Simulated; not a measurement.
# Ni2Y2In4, PBE: a self-consistent calculation at fixed positions

Program: an electronic-structure code (development build), plane waves with its own PAW datasets. The cell is strained, with displaced atoms. It was generated, and needn't be a real material.

## Input

Lengths are in Å, energies in eV and positions fractional. Keys for the starting density, mixing and convergence are left out.

```yaml
crystal:
  lattice:
    - [4.400898, 0.014933, 0.001012]
    - [2.182419, -5.315238, 0.016092]
    - [-0.001712, 0.021838, -7.455668]
  atoms:
    - { symbol: Ni, position: [0.796613, 0.455783, 0.755094] }
    - { symbol: Ni, position: [0.225134, 0.560317, 0.23832] }
    - { symbol: "Y", position: [0.061831, 0.897387, 0.748814] }
    - { symbol: "Y", position: [0.928819, 0.162099, 0.253039] }
    - { symbol: In, position: [0.34884, 0.306682, 0.92768] }
    - { symbol: In, position: [0.663509, 0.685364, 0.465117] }
    - { symbol: In, position: [0.63127, 0.695518, 0.050655] }
    - { symbol: In, position: [0.353962, 0.270092, 0.543646] }
kpoints:
  mp_grid: { grid: [5, 4, 3], shift: [0.0, 0.5, 0.5] }
magnetization:
  spin_polarized: false
scf:
  occupations: { method: fermi_dirac }
  lower_state_search: "off"
hamiltonian:
  pseudopotentials: { kind: paw }
  xc: pbe
basis:
  ecutwfc: 420
```

## Result

- Free energy: -41771.3139 eV per cell, -5221.4142 eV per atom (its zero depends on the PAW datasets)
- Energy extrapolated to zero smearing: -41771.2471 eV per cell
- Valence electrons: 110
- k-points at the start of the run: 30
- Spin: not polarised

Electrons near each atom are the smooth valence density's integral over a sphere (radii in Å: Ni 1.38, Y 1.40, In 1.40). The spheres may overlap, only waves up to 11 Å⁻¹ are summed, and the values aren't ionic charges.

| Atom | Electrons |
|---|---|
| Ni 1 | 17.69 |
| Ni 2 | 17.54 |
| Y 3 | 8.81 |
| Y 4 | 8.81 |
| In 5 | 11.60 |
| In 6 | 11.57 |
| In 7 | 11.59 |
| In 8 | 11.58 |

Long-wave Fourier components of the smooth valence density, as its integral over the cell times exp(-iG·r), in electrons:

| h k l | d, Å | Re | Im |
|---|---|---|---|
| 0 0 1 | 7.456 | 0.49 | 2.15 |
| 0 1 0 | 5.322 | -32.9 | -1.26 |
| 0 1 -1 | 4.344 | -13.8 | -0.07 |
| 0 1 1 | 4.320 | 7.97 | 2.99 |
| 1 0 0 | 4.077 | -2.96 | -0.26 |
| 1 1 0 | 4.057 | -6.12 | -3.98 |
| 0 0 2 | 3.728 | -14.3 | -0.20 |
| 1 0 1 | 3.580 | -15.5 | -0.26 |
| 1 0 -1 | 3.574 | 14.5 | -2.86 |
| 1 1 -1 | 3.568 | -12.6 | 4.95 |
| 1 1 1 | 3.560 | 18.1 | -3.31 |
| 0 1 -2 | 3.062 | 7.35 | 1.64 |
| 0 1 2 | 3.045 | 15.8 | 1.03 |
| 1 -1 0 | 2.772 | 15.4 | -0.78 |

This state isn't known to be the ground state.
